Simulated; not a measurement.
# Zn8, PBEsol: a self-consistent calculation at fixed positions

Program: an electronic-structure code (development build), plane waves with its own PAW datasets. The cell is a known structure type with other elements put in, at an estimated volume, with no exact symmetry. It was generated, and needn't be a real material.

## Input

Lengths are in Å, energies in eV and positions fractional. Keys for the starting density, mixing and convergence are left out.

```yaml
crystal:
  lattice:
    - [5.38925541, 0.00152739, -0.01976705]
    - [-2.69330464, 4.7248885, 0.00915422]
    - [2.67627981, -1.821e-05, 4.98420991]
  atoms:
    - { symbol: Zn, position: [0.046416, 0.335886, 0.266309] }
    - { symbol: Zn, position: [0.03098, 0.831857, 0.219279] }
    - { symbol: Zn, position: [0.526803, 0.317417, 0.183183] }
    - { symbol: Zn, position: [0.572361, 0.827241, 0.223052] }
    - { symbol: Zn, position: [0.535414, 0.17478, 0.690721] }
    - { symbol: Zn, position: [0.436069, 0.650115, 0.787147] }
    - { symbol: Zn, position: [0.965264, 0.170097, 0.766232] }
    - { symbol: Zn, position: [0.94737, 0.657807, 0.710621] }
kpoints:
  mp_grid: { grid: [4, 4, 4], shift: [0.0, 0.5, 0.5] }
magnetization:
  spin_polarized: false
scf:
  occupations: { method: fermi_dirac }
  lower_state_search: "off"
hamiltonian:
  pseudopotentials: { kind: paw }
  xc: pbesol
basis:
  ecutwfc: 420
```

## Result

- Free energy: -26246.4716 eV per cell, -3280.8089 eV per atom (its zero depends on the PAW datasets)
- Energy extrapolated to zero smearing: -26246.4436 eV per cell
- Valence electrons: 96
- k-points at the start of the run: 32
- Spin: not polarised

Electrons near each atom are the smooth valence density's integral over a sphere (radii in Å: Zn 1.40). The spheres may overlap, only waves up to 11 Å⁻¹ are summed, and the values aren't ionic charges.

| Atom | Electrons |
|---|---|
| Zn 1 | 11.35 |
| Zn 2 | 11.24 |
| Zn 3 | 11.26 |
| Zn 4 | 11.27 |
| Zn 5 | 11.32 |
| Zn 6 | 11.22 |
| Zn 7 | 11.25 |
| Zn 8 | 11.27 |

Long-wave Fourier components of the smooth valence density, as its integral over the cell times exp(-iG·r), in electrons:

| h k l | d, Å | Re | Im |
|---|---|---|---|
| 0 0 1 | 4.994 | 4.03 | -0.07 |
| 0 1 0 | 4.726 | -1.68 | -1.38 |
| 1 0 0 | 4.250 | 0.79 | 4.90 |
| 1 -1 0 | 4.248 | -0.87 | 2.47 |
| 1 0 1 | 4.229 | -6.87 | -1.38 |
| 1 -1 1 | 4.228 | 4.36 | -2.68 |
| 0 1 -1 | 3.433 | -1.84 | 4.58 |
| 0 1 1 | 3.432 | 0.76 | -0.06 |
| 1 0 -1 | 2.722 | -1.63 | -0.39 |
| 1 -1 -1 | 2.721 | 5.35 | 7.48 |
| 1 0 2 | 2.705 | 0.81 | 3.77 |
| 1 -1 2 | 2.705 | -20.1 | -3.17 |
| 2 -1 1 | 2.695 | 0.40 | 9.74 |
| 1 1 0 | 2.627 | 1.09 | 4.99 |

This state isn't known to be the ground state.
